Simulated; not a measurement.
# MgRh6As4, PBE: a self-consistent calculation at fixed positions

Program: an electronic-structure code (development build), plane waves with its own PAW datasets. The cell matches entry 1522254 of the Crystallography Open Database, at 1.045 times its volume per atom.

## Input

Lengths are in Å, energies in eV and positions fractional. Keys for the starting density, mixing and convergence are left out.

```yaml
crystal:
  lattice:
    - [3.689634, 6.390633, 0.0]
    - [-3.689634, 6.390633, 0.0]
    - [0.0, 0.0, 3.665784]
  atoms:
    - { symbol: Mg, position: [0.0, 0.0, 0.0] }
    - { symbol: Rh, position: [0.5346, 0.9308, 0.0] }
    - { symbol: Rh, position: [0.9308, 0.5346, 0.0] }
    - { symbol: Rh, position: [0.5346, 0.5346, 0.0] }
    - { symbol: Rh, position: [0.1939, 0.6122, 0.5] }
    - { symbol: Rh, position: [0.6122, 0.1939, 0.5] }
    - { symbol: Rh, position: [0.1939, 0.1939, 0.5] }
    - { symbol: As, position: [0.3333, 0.3334, 0.0] }
    - { symbol: As, position: [0.8133, 0.3734, 0.5] }
    - { symbol: As, position: [0.3734, 0.8133, 0.5] }
    - { symbol: As, position: [0.8133, 0.8133, 0.5] }
kpoints:
  mp_grid: { grid: [3, 3, 5], shift: [0.0, 0.0, 0.0] }
magnetization:
  spin_polarized: false
scf:
  occupations: { method: fermi_dirac }
  lower_state_search: "off"
hamiltonian:
  pseudopotentials: { kind: paw }
  xc: pbe
basis:
  ecutwfc: 420
```

## Result

- Free energy: -59771.4557 eV per cell, -5433.7687 eV per atom (its zero depends on the PAW datasets)
- Energy extrapolated to zero smearing: -59771.3677 eV per cell
- Valence electrons: 172
- k-points at the start of the run: 12
- Spin: not polarised

Electrons near each atom are the smooth valence density's integral over a sphere (radii in Å: Mg 1.40, Rh 1.40, As 1.40). The spheres may overlap, only waves up to 11 Å⁻¹ are summed, and the values aren't ionic charges.

| Atom | Electrons |
|---|---|
| Mg 1 | 8.81 |
| Rh 2 | 16.38 |
| Rh 3 | 16.38 |
| Rh 4 | 16.38 |
| Rh 5 | 16.42 |
| Rh 6 | 16.42 |
| Rh 7 | 16.42 |
| As 8 | 14.51 |
| As 9 | 14.41 |
| As 10 | 14.41 |
| As 11 | 14.41 |

Long-wave Fourier components of the smooth valence density, as its integral over the cell times exp(-iG·r), in electrons:

| h k l | d, Å | Re | Im |
|---|---|---|---|
| 0 1 0 | 6.391 | -13.8 | -2.14 |
| 1 0 0 | 6.391 | -13.7 | -2.15 |
| 1 1 0 | 6.391 | -13.7 | 2.15 |
| 1 2 0 | 3.690 | -7.32 | -0.01 |
| 1 -1 0 | 3.690 | -7.32 | 0.01 |
| 2 1 0 | 3.690 | -7.32 | 0.00 |
| 0 0 1 | 3.666 | -14.8 | 0.00 |
| 0 2 0 | 3.195 | -0.46 | 7.57 |
| 2 0 0 | 3.195 | -0.47 | 7.56 |
| 2 2 0 | 3.195 | -0.47 | -7.56 |
| 0 1 1 | 3.180 | -9.76 | 2.65 |
| 0 1 -1 | 3.180 | -9.76 | 2.65 |
| 1 1 1 | 3.180 | -9.76 | -2.65 |
| 1 1 -1 | 3.180 | -9.76 | -2.65 |

This state isn't known to be the ground state.
